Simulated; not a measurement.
# I4Te4Ni6, r2SCAN: a self-consistent calculation at fixed positions

Program: an electronic-structure code (development build), plane waves with its own PAW datasets. The cell is a known structure type with other elements put in, then strained and with its atoms displaced. It was generated, and needn't be a real material.

## Input

Lengths are in Å, energies in eV and positions fractional. Keys for the starting density, mixing and convergence are left out.

```yaml
crystal:
  lattice:
    - [8.910218, -0.009467, -0.011132]
    - [-0.006538, 6.20042, 0.011299]
    - [-0.008179, 0.01202, 6.522519]
  atoms:
    - { symbol: I, position: [0.247374, 0.773561, 0.815634] }
    - { symbol: I, position: [0.760417, 0.241476, 0.177492] }
    - { symbol: I, position: [0.239166, 0.243521, 0.250058] }
    - { symbol: I, position: [0.74947, 0.752336, 0.742341] }
    - { symbol: Te, position: [0.945742, 0.227357, 0.643536] }
    - { symbol: Te, position: [0.557449, 0.257377, 0.674091] }
    - { symbol: Te, position: [0.450089, 0.758915, 0.34475] }
    - { symbol: Te, position: [0.062156, 0.745384, 0.346917] }
    - { symbol: Ni, position: [0.252836, 0.240497, 0.780738] }
    - { symbol: Ni, position: [0.746002, 0.756401, 0.21293] }
    - { symbol: Ni, position: [0.991999, 0.994424, 0.992168] }
    - { symbol: Ni, position: [0.502351, 0.500952, 0.989982] }
    - { symbol: Ni, position: [0.513337, 0.016914, 0.978049] }
    - { symbol: Ni, position: [0.006312, 0.511017, 0.980696] }
kpoints:
  mp_grid: { grid: [2, 3, 3], shift: [0.5, 0.5, 0.5] }
magnetization:
  spin_polarized: false
scf:
  occupations: { method: fermi_dirac }
  lower_state_search: "off"
hamiltonian:
  pseudopotentials: { kind: paw }
  xc: r2scan
basis:
  ecutwfc: 500
```

## Result

- Free energy: -93156.5460 eV per cell, -6654.0390 eV per atom (its zero depends on the PAW datasets)
- Energy extrapolated to zero smearing: -93156.2459 eV per cell
- Valence electrons: 240
- k-points at the start of the run: 9
- Spin: not polarised

Electrons near each atom are the smooth valence density's integral over a sphere (radii in Å: I 1.40, Te 1.40, Ni 1.38). The spheres may overlap, only waves up to 11 Å⁻¹ are summed, and the values aren't ionic charges.

| Atom | Electrons |
|---|---|
| I 1 | 15.00 |
| I 2 | 15.00 |
| I 3 | 14.99 |
| I 4 | 14.99 |
| Te 5 | 13.96 |
| Te 6 | 14.06 |
| Te 7 | 13.96 |
| Te 8 | 13.93 |
| Ni 9 | 17.09 |
| Ni 10 | 17.07 |
| Ni 11 | 17.18 |
| Ni 12 | 17.16 |
| Ni 13 | 17.23 |
| Ni 14 | 17.09 |

Long-wave Fourier components of the smooth valence density, as its integral over the cell times exp(-iG·r), in electrons:

| h k l | d, Å | Re | Im |
|---|---|---|---|
| 1 0 0 | 8.910 | 1.29 | 1.85 |
| 0 0 1 | 6.522 | 54.8 | 6.93 |
| 0 1 0 | 6.200 | 7.07 | 0.07 |
| 1 0 -1 | 5.269 | -15.5 | 5.32 |
| 1 0 1 | 5.257 | 12.4 | -0.24 |
| 1 -1 0 | 5.094 | 16.0 | -0.29 |
| 1 1 0 | 5.084 | -13.0 | 2.11 |
| 0 1 1 | 4.502 | 21.8 | 0.48 |
| 0 1 -1 | 4.486 | -21.1 | -2.97 |
| 2 0 0 | 4.455 | 16.2 | -5.35 |
| 1 -1 -1 | 4.024 | -2.89 | -2.93 |
| 1 1 1 | 4.013 | -6.04 | 6.53 |
| 1 1 -1 | 4.007 | -2.63 | 5.99 |
| 1 -1 1 | 4.006 | 10.5 | -2.82 |

This state isn't known to be the ground state.
